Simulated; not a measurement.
# SnTl2As2S6, a composed functional: a self-consistent calculation at fixed positions

Program: an electronic-structure code (development build), plane waves with its own PAW datasets. The cell matches entry 9012866 of the Crystallography Open Database, at 1.024 times its volume per atom.

## Input

Lengths are in Å, energies in eV and positions fractional. Keys for the starting density, mixing and convergence are left out.

```yaml
crystal:
  lattice:
    - [6.731866, 0.0, 0.0]
    - [-3.365933, 5.829967, 0.0]
    - [0.0, 0.0, 7.219623]
  atoms:
    - { symbol: Sn, position: [0.0, 0.0, 0.0] }
    - { symbol: Tl, position: [0.33333, 0.66667, 0.3823] }
    - { symbol: Tl, position: [0.66667, 0.33333, 0.6177] }
    - { symbol: As, position: [0.33333, 0.66667, 0.9266] }
    - { symbol: As, position: [0.66667, 0.33333, 0.0734] }
    - { symbol: S, position: [0.2051, 0.3346, 0.7684] }
    - { symbol: S, position: [0.6654, 0.8705, 0.7684] }
    - { symbol: S, position: [0.1295, 0.7949, 0.7684] }
    - { symbol: S, position: [0.7949, 0.6654, 0.2316] }
    - { symbol: S, position: [0.3346, 0.1295, 0.2316] }
    - { symbol: S, position: [0.8705, 0.2051, 0.2316] }
kpoints:
  mp_grid: { grid: [3, 3, 3], shift: [0.0, 0.0, 0.5] }
magnetization:
  spin_polarized: false
scf:
  occupations: { method: fermi_dirac }
  lower_state_search: "off"
hamiltonian:
  pseudopotentials: { kind: paw }
  xc:
    exchange: { pbe: { weight: 1.0, kappa: 0.511, mu: 0.1578 } }
    correlation: pbesol
basis:
  ecutwfc: 420
```

## Result

- Free energy: -43669.9183 eV per cell, -3969.9926 eV per atom (its zero depends on the PAW datasets)
- Energy extrapolated to zero smearing: -43669.9163 eV per cell
- Valence electrons: 106
- k-points at the start of the run: 8
- Spin: not polarised

Electrons near each atom are the smooth valence density's integral over a sphere (radii in Å: Sn 1.40, Tl 1.40, As 1.40, S 1.32). The spheres may overlap, only waves up to 11 Å⁻¹ are summed, and the values aren't ionic charges.

| Atom | Electrons |
|---|---|
| Sn 1 | 12.23 |
| Tl 2 | 11.12 |
| Tl 3 | 11.12 |
| As 4 | 14.16 |
| As 5 | 14.16 |
| S 6 | 5.29 |
| S 7 | 5.29 |
| S 8 | 5.29 |
| S 9 | 5.29 |
| S 10 | 5.29 |
| S 11 | 5.29 |

Long-wave Fourier components of the smooth valence density, as its integral over the cell times exp(-iG·r), in electrons:

| h k l | d, Å | Re | Im |
|---|---|---|---|
| 0 0 1 | 7.220 | 23.7 | 0.00 |
| 1 0 0 | 5.830 | -7.70 | 0.00 |
| 0 1 0 | 5.830 | -7.70 | 0.00 |
| 1 -1 0 | 5.830 | -7.70 | 0.00 |
| 0 1 1 | 4.536 | 2.04 | 0.00 |
| 0 1 -1 | 4.536 | 12.2 | 0.00 |
| 1 0 1 | 4.536 | 12.2 | 0.00 |
| 1 0 -1 | 4.536 | 2.04 | 0.00 |
| 1 -1 1 | 4.536 | 2.04 | 0.00 |
| 1 -1 -1 | 4.536 | 12.2 | 0.00 |
| 0 0 2 | 3.610 | 4.28 | 0.00 |
| 2 -1 0 | 3.366 | 38.8 | 0.00 |
| 1 1 0 | 3.366 | 38.8 | 0.00 |
| 1 -2 0 | 3.366 | 38.8 | 0.00 |

This state isn't known to be the ground state.
